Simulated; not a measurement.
# Sn4O8, r2SCAN: a self-consistent calculation at fixed positions

Program: an electronic-structure code (development build), plane waves with its own PAW datasets. The cell is a known structure type with other elements put in, at an estimated volume, with no exact symmetry. It was generated, and needn't be a real material.

## Input

Lengths are in Å, energies in eV and positions fractional. Keys for the starting density, mixing and convergence are left out.

```yaml
crystal:
  lattice:
    - [4.7698716, 0.06845734, 0.14449752]
    - [0.06845734, 4.7462433, 0.18634731]
    - [0.19436059, 0.25065138, 6.49821836]
  atoms:
    - { symbol: Sn, position: [0.00077, 0.016757, 0.999097] }
    - { symbol: Sn, position: [0.010725, 0.988401, 0.50855] }
    - { symbol: Sn, position: [0.516484, 0.51445, 0.269184] }
    - { symbol: Sn, position: [0.505296, 0.50704, 0.745711] }
    - { symbol: O, position: [0.306507, 0.318662, 0.974623] }
    - { symbol: O, position: [0.315437, 0.29739, 0.494213] }
    - { symbol: O, position: [0.234242, 0.808655, 0.256334] }
    - { symbol: O, position: [0.201275, 0.817606, 0.760917] }
    - { symbol: O, position: [0.738701, 0.701997, 0.990135] }
    - { symbol: O, position: [0.697019, 0.690512, 0.482225] }
    - { symbol: O, position: [0.825962, 0.200948, 0.249765] }
    - { symbol: O, position: [0.802958, 0.184558, 0.73612] }
kpoints:
  mp_grid: { grid: [4, 4, 3], shift: [0.5, 0.5, 0.0] }
magnetization:
  spin_polarized: false
scf:
  occupations: { method: fermi_dirac }
  lower_state_search: "off"
hamiltonian:
  pseudopotentials: { kind: paw }
  xc: r2scan
basis:
  ecutwfc: 500
```

## Result

- Free energy: -28703.0376 eV per cell, -2391.9198 eV per atom (its zero depends on the PAW datasets)
- Energy extrapolated to zero smearing: -28703.0376 eV per cell
- Valence electrons: 104
- k-points at the start of the run: 24
- Spin: not polarised

Electrons near each atom are the smooth valence density's integral over a sphere (radii in Å: Sn 1.40, O 0.95). The spheres may overlap, only waves up to 11 Å⁻¹ are summed, and the values aren't ionic charges.

| Atom | Electrons |
|---|---|
| Sn 1 | 12.62 |
| Sn 2 | 12.58 |
| Sn 3 | 12.89 |
| Sn 4 | 12.70 |
| O 5 | 5.80 |
| O 6 | 5.81 |
| O 7 | 5.81 |
| O 8 | 5.83 |
| O 9 | 5.74 |
| O 10 | 5.85 |
| O 11 | 5.79 |
| O 12 | 5.82 |

Long-wave Fourier components of the smooth valence density, as its integral over the cell times exp(-iG·r), in electrons:

| h k l | d, Å | Re | Im |
|---|---|---|---|
| 0 0 1 | 6.475 | -2.06 | 1.17 |
| 1 0 0 | 4.762 | 0.24 | 0.48 |
| 0 1 0 | 4.734 | 0.51 | 1.02 |
| 0 1 1 | 3.969 | 2.17 | 0.27 |
| 1 0 1 | 3.948 | 4.05 | 0.94 |
| 1 0 -1 | 3.733 | 1.94 | -0.59 |
| 0 1 -1 | 3.690 | -0.15 | -1.81 |
| 1 1 0 | 3.401 | 38.5 | -3.88 |
| 1 -1 0 | 3.316 | 38.5 | -0.53 |
| 0 0 2 | 3.237 | -0.08 | 4.45 |
| 1 1 1 | 3.138 | -5.52 | 1.38 |
| 1 -1 -1 | 2.967 | -2.01 | 0.14 |
| 1 -1 1 | 2.936 | -0.08 | 2.94 |
| 1 1 -1 | 2.898 | 1.29 | 0.23 |

This state isn't known to be the ground state.
